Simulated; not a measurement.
# Mn5Gd, r2SCANh: a self-consistent calculation at fixed positions

Program: an electronic-structure code (development build), plane waves with its own PAW datasets. The cell is a known structure type with other elements put in, at an estimated volume. It was generated, and needn't be a real material.

## Input

Lengths are in Å, energies in eV and positions fractional. Keys for the starting density, mixing and convergence are left out.

```yaml
crystal:
  lattice:
    - [2.527085, 4.377035, 0.0]
    - [-2.527085, 4.377035, 0.0]
    - [0.0, 0.0, 4.222082]
  atoms:
    - { symbol: Mn, position: [0.5, 0.5, 0.5] }
    - { symbol: Mn, position: [0.5, 0.0, 0.5] }
    - { symbol: Mn, position: [0.0, 0.5, 0.5] }
    - { symbol: Mn, position: [0.3333, 0.3334, 0.0] }
    - { symbol: Mn, position: [0.6666, 0.6667, 0.0] }
    - { symbol: Gd, position: [0.0, 0.0, 0.0] }
kpoints:
  mp_grid: { grid: [3, 3, 3], shift: [0, 0, 0] }
magnetization:
  spin_polarized: false
scf:
  occupations: { method: fermi_dirac }
hamiltonian:
  pseudopotentials: { kind: paw }
  xc: r2scanh
basis:
  ecutwfc: 500
```

## Result

The hybrid ran on the mesh above. Its free energy and density were then corrected to a 4×4×4 mesh, by adding the change that an r2SCAN run showed between the two meshes.

- Free energy: -28843.4932 eV per cell, -4807.2489 eV per atom (its zero depends on the PAW datasets)
- Valence electrons: 93
- Spin: not polarised

Electrons near each atom are the smooth valence density's integral over a sphere (radii in Å: Mn 1.40, Gd 1.40). The spheres may overlap, only waves up to 11 Å⁻¹ are summed, and the values aren't ionic charges.

| Atom | Electrons |
|---|---|
| Mn 1 | 14.69 |
| Mn 2 | 14.70 |
| Mn 3 | 14.70 |
| Mn 4 | 14.65 |
| Mn 5 | 14.65 |
| Gd 6 | 15.92 |

Long-wave Fourier components of the smooth valence density, as its integral over the cell times exp(-iG·r), in electrons:

| h k l | d, Å | Re | Im |
|---|---|---|---|
| 0 1 0 | 4.377 | -11.4 | 0.00 |
| 1 0 0 | 4.377 | -11.4 | 0.00 |
| 1 1 0 | 4.377 | -11.4 | 0.00 |
| 0 0 1 | 4.222 | 1.04 | 0.00 |
| 0 1 1 | 3.039 | 10.7 | 0.00 |
| 0 1 -1 | 3.039 | 10.7 | 0.00 |
| 1 0 1 | 3.039 | 10.7 | 0.00 |
| 1 0 -1 | 3.039 | 10.7 | 0.00 |
| 1 1 1 | 3.039 | 10.7 | 0.00 |
| 1 1 -1 | 3.039 | 10.7 | 0.00 |
| 1 -1 0 | 2.527 | 18.1 | 0.01 |
| 1 2 0 | 2.527 | 18.1 | -0.01 |
| 2 1 0 | 2.527 | 18.1 | 0.01 |
| 0 2 0 | 2.188 | 23.7 | 0.01 |

This state isn't known to be the ground state.
